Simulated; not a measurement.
# Hg2Ag2Se2O8, PBE: a self-consistent calculation at fixed positions

Program: an electronic-structure code (development build), plane waves with its own PAW datasets. The cell is a known structure type with other elements put in, then strained and with its atoms displaced. It was generated, and needn't be a real material.

## Input

Lengths are in Å, energies in eV and positions fractional. Keys for the starting density, mixing and convergence are left out.

```yaml
crystal:
  lattice:
    - [-0.000291, 5.869644, -0.001987]
    - [5.230287, -2.935082, 1.5e-05]
    - [0.597255, 0.002502, -7.447324]
  atoms:
    - { symbol: Hg, position: [0.001465, 0.990559, 0.499989] }
    - { symbol: Hg, position: [0.006507, 0.013354, 0.001323] }
    - { symbol: Ag, position: [0.634066, 0.281216, 0.251022] }
    - { symbol: Ag, position: [0.364305, 0.728208, 0.75592] }
    - { symbol: Se, position: [0.680864, 0.371054, 0.755393] }
    - { symbol: Se, position: [0.304217, 0.630208, 0.252081] }
    - { symbol: O, position: [0.340825, 0.28189, 0.769826] }
    - { symbol: O, position: [0.062117, 0.723439, 0.2269] }
    - { symbol: O, position: [0.917301, 0.723486, 0.741149] }
    - { symbol: O, position: [0.190102, 0.268606, 0.260486] }
    - { symbol: O, position: [0.502912, 0.750923, 0.452659] }
    - { symbol: O, position: [0.752943, 0.250924, 0.550392] }
    - { symbol: O, position: [0.782884, 0.246179, 0.94933] }
    - { symbol: O, position: [0.53236, 0.757386, 0.046839] }
kpoints:
  mp_grid: { grid: [4, 4, 3], shift: [0.0, 0.0, 0.5] }
magnetization:
  spin_polarized: false
scf:
  occupations: { method: fermi_dirac }
  lower_state_search: "off"
hamiltonian:
  pseudopotentials: { kind: paw }
  xc: pbe
basis:
  ecutwfc: 420
```

## Result

- Free energy: -58269.0399 eV per cell, -4162.0743 eV per atom (its zero depends on the PAW datasets)
- Energy extrapolated to zero smearing: -58268.9727 eV per cell
- Valence electrons: 158
- k-points at the start of the run: 26
- Spin: not polarised

Electrons near each atom are the smooth valence density's integral over a sphere (radii in Å: Hg 1.40, Ag 1.40, Se 1.40, O 0.95). The spheres may overlap, only waves up to 11 Å⁻¹ are summed, and the values aren't ionic charges.

| Atom | Electrons |
|---|---|
| Hg 1 | 18.39 |
| Hg 2 | 18.34 |
| Ag 3 | 17.77 |
| Ag 4 | 17.79 |
| Se 5 | 16.01 |
| Se 6 | 15.89 |
| O 7 | 5.56 |
| O 8 | 5.59 |
| O 9 | 5.56 |
| O 10 | 5.53 |
| O 11 | 5.53 |
| O 12 | 5.52 |
| O 13 | 5.57 |
| O 14 | 5.52 |

Long-wave Fourier components of the smooth valence density, as its integral over the cell times exp(-iG·r), in electrons:

| h k l | d, Å | Re | Im |
|---|---|---|---|
| 0 0 1 | 7.447 | 1.68 | 0.07 |
| 0 1 0 | 5.213 | 6.30 | -0.17 |
| 1 -1 0 | 5.115 | 0.69 | 1.36 |
| 1 0 0 | 5.114 | 0.81 | 1.55 |
| 0 1 1 | 4.441 | -5.81 | -1.59 |
| 1 0 1 | 4.297 | -7.69 | -2.97 |
| 1 -1 -1 | 4.295 | -6.28 | 0.45 |
| 1 -1 1 | 4.142 | 6.82 | 3.39 |
| 1 0 -1 | 4.140 | 8.71 | 2.34 |
| 0 1 -1 | 4.119 | 5.45 | -1.98 |
| 0 0 2 | 3.724 | -26.5 | 2.06 |
| 0 1 2 | 3.152 | 51.1 | -1.32 |
| 1 0 2 | 3.069 | 38.7 | 12.1 |
| 1 -1 -2 | 3.067 | 38.8 | 15.8 |

This state isn't known to be the ground state.
